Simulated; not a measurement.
# Be18O18, PBE +U: a self-consistent calculation at fixed positions

Program: an electronic-structure code (development build), plane waves with its own PAW datasets. The cell is a crystal's, with a point defect. It was generated, and needn't be a real material.

## Input

Lengths are in Å, energies in eV and positions fractional. Keys for the starting density, mixing and convergence are left out.

```yaml
crystal:
  lattice:
    - [8.14516254, 0.0, 0.0]
    - [-4.07258127, 7.05391768, 0.0]
    - [0.0, 0.0, 4.3848125]
  atoms:
    - { symbol: Be, position: [0.111111111, 0.888888889, 0.0] }
    - { symbol: Be, position: [0.111111111, 0.222222222, 0.0] }
    - { symbol: Be, position: [0.129528999, 0.5647645, 0.01002854] }
    - { symbol: Be, position: [0.444444444, 0.888888889, 0.0] }
    - { symbol: Be, position: [0.444444444, 0.222222222, 0.0] }
    - { symbol: Be, position: [0.444444444, 0.555555556, 0.0] }
    - { symbol: Be, position: [0.777777778, 0.888888889, 0.0] }
    - { symbol: Be, position: [0.768568834, 0.203804334, 0.01002854] }
    - { symbol: Be, position: [0.768568834, 0.5647645, 0.01002854] }
    - { symbol: Be, position: [0.222222222, 0.777777778, 0.5] }
    - { symbol: Be, position: [0.222222222, 0.111111111, 0.5] }
    - { symbol: Be, position: [0.222222222, 0.444444444, 0.5] }
    - { symbol: Be, position: [0.555555556, 0.777777778, 0.5] }
    - { symbol: Be, position: [0.555555556, 0.111111111, 0.5] }
    - { symbol: Be, position: [0.555555556, 0.444444444, 0.5] }
    - { symbol: Be, position: [0.888888889, 0.777777778, 0.5] }
    - { symbol: Be, position: [0.888888889, 0.111111111, 0.5] }
    - { symbol: Be, position: [0.888888889, 0.444444444, 0.468719685] }
    - { symbol: O, position: [0.111111111, 0.888888889, 0.379] }
    - { symbol: O, position: [0.111111111, 0.222222222, 0.379] }
    - { symbol: O, position: [0.111111111, 0.555555556, 0.379] }
    - { symbol: O, position: [0.444444444, 0.888888889, 0.379] }
    - { symbol: O, position: [0.444444444, 0.222222222, 0.379] }
    - { symbol: O, position: [0.444444444, 0.555555556, 0.379] }
    - { symbol: O, position: [0.777777778, 0.888888889, 0.379] }
    - { symbol: O, position: [0.777777778, 0.222222222, 0.379] }
    - { symbol: O, position: [0.777777778, 0.555555556, 0.379] }
    - { symbol: O, position: [0.222222222, 0.777777778, 0.879] }
    - { symbol: O, position: [0.222222222, 0.111111111, 0.879] }
    - { symbol: O, position: [0.222222222, 0.444444444, 0.879] }
    - { symbol: O, position: [0.555555556, 0.777777778, 0.879] }
    - { symbol: O, position: [0.555555556, 0.111111111, 0.879] }
    - { symbol: O, position: [0.555555556, 0.444444444, 0.879] }
    - { symbol: O, position: [0.888888889, 0.777777778, 0.879] }
    - { symbol: O, position: [0.888888889, 0.111111111, 0.879] }
    - { symbol: O, position: [0.888888889, 0.444444444, 0.879], spin: 1.0 }
kpoints:
  mp_grid: { grid: [3, 3, 4], shift: [0.0, 0.0, 0.5] }
magnetization:
  spin_polarized: true
scf:
  occupations: { method: fermi_dirac, width: 0.0607 }
hamiltonian:
  pseudopotentials: { kind: paw }
  xc: pbe
  hubbard:
    projectors: all-electron-ortho-atomic
    sites: [{ species: O, l: p, u_eff: 5.1 }]
basis:
  ecutwfc: 420
total_charge: 1
```

## Result

- Free energy: -11923.4872 eV per cell, -331.2080 eV per atom (its zero depends on the PAW datasets)
- Energy extrapolated to zero smearing: -11923.4869 eV per cell
- Valence electrons: 143
- k-points at the start of the run: 18 (the crystal's symmetry wasn't imposed)
- Spin: collinear
- Total spin moment of the cell: about 1.0 μB

Electrons near each atom are the smooth valence density's integral over a sphere (radii in Å: Be 1.31, O 0.95). The spheres may overlap, only waves up to 11 Å⁻¹ are summed, and the values aren't ionic charges. The spin moments are the program's own, from other spheres that don't overlap.

| Atom | Electrons | Spin moment, μB |
|---|---|---|
| Be 1 | 4.26 | 0.00 |
| Be 2 | 4.26 | 0.00 |
| Be 3 | 4.30 | 0.00 |
| Be 4 | 4.26 | 0.00 |
| Be 5 | 4.26 | 0.00 |
| Be 6 | 4.27 | 0.00 |
| Be 7 | 4.26 | 0.00 |
| Be 8 | 4.26 | 0.01 |
| Be 9 | 4.30 | 0.00 |
| Be 10 | 4.26 | 0.00 |
| Be 11 | 4.26 | 0.00 |
| Be 12 | 4.26 | 0.00 |
| Be 13 | 4.27 | 0.00 |
| Be 14 | 4.27 | 0.00 |
| Be 15 | 4.26 | 0.00 |
| Be 16 | 4.26 | 0.00 |
| Be 17 | 4.27 | 0.00 |
| Be 18 | 4.29 | 0.00 |
| O 19 | 5.97 | 0.00 |
| O 20 | 5.97 | 0.00 |
| O 21 | 5.99 | 0.01 |
| O 22 | 5.97 | 0.00 |
| O 23 | 5.97 | 0.00 |
| O 24 | 5.97 | 0.00 |
| O 25 | 5.97 | 0.00 |
| O 26 | 5.98 | 0.02 |
| O 27 | 5.99 | 0.01 |
| O 28 | 5.97 | 0.03 |
| O 29 | 5.97 | 0.00 |
| O 30 | 5.98 | 0.00 |
| O 31 | 5.97 | 0.00 |
| O 32 | 5.97 | 0.03 |
| O 33 | 5.98 | 0.00 |
| O 34 | 5.97 | 0.03 |
| O 35 | 5.97 | 0.03 |
| O 36 | 5.60 | 0.63 |

Long-wave Fourier components of the smooth valence density, as its integral over the cell times exp(-iG·r), in electrons:

| h k l | d, Å | Re | Im |
|---|---|---|---|
| 0 1 0 | 7.054 | 0.41 | 0.25 |
| 1 0 0 | 7.054 | -0.47 | -0.29 |
| 1 -1 0 | 7.054 | 0.49 | 0.26 |
| 0 0 1 | 4.385 | -0.25 | -0.61 |
| 1 1 0 | 4.073 | 0.21 | 0.39 |
| 1 -2 0 | 4.073 | -0.44 | 0.01 |
| 2 -1 0 | 4.073 | 0.26 | 0.44 |
| 0 1 1 | 3.724 | 0.12 | 0.48 |
| 0 1 -1 | 3.724 | 0.39 | -0.20 |
| 1 0 1 | 3.724 | -0.04 | -0.48 |
| 1 0 -1 | 3.724 | -0.58 | 0.14 |
| 1 -1 1 | 3.724 | 0.17 | 0.57 |
| 1 -1 -1 | 3.724 | 0.43 | -0.21 |
| 0 2 0 | 3.527 | -0.20 | -0.34 |

This state isn't known to be the ground state.
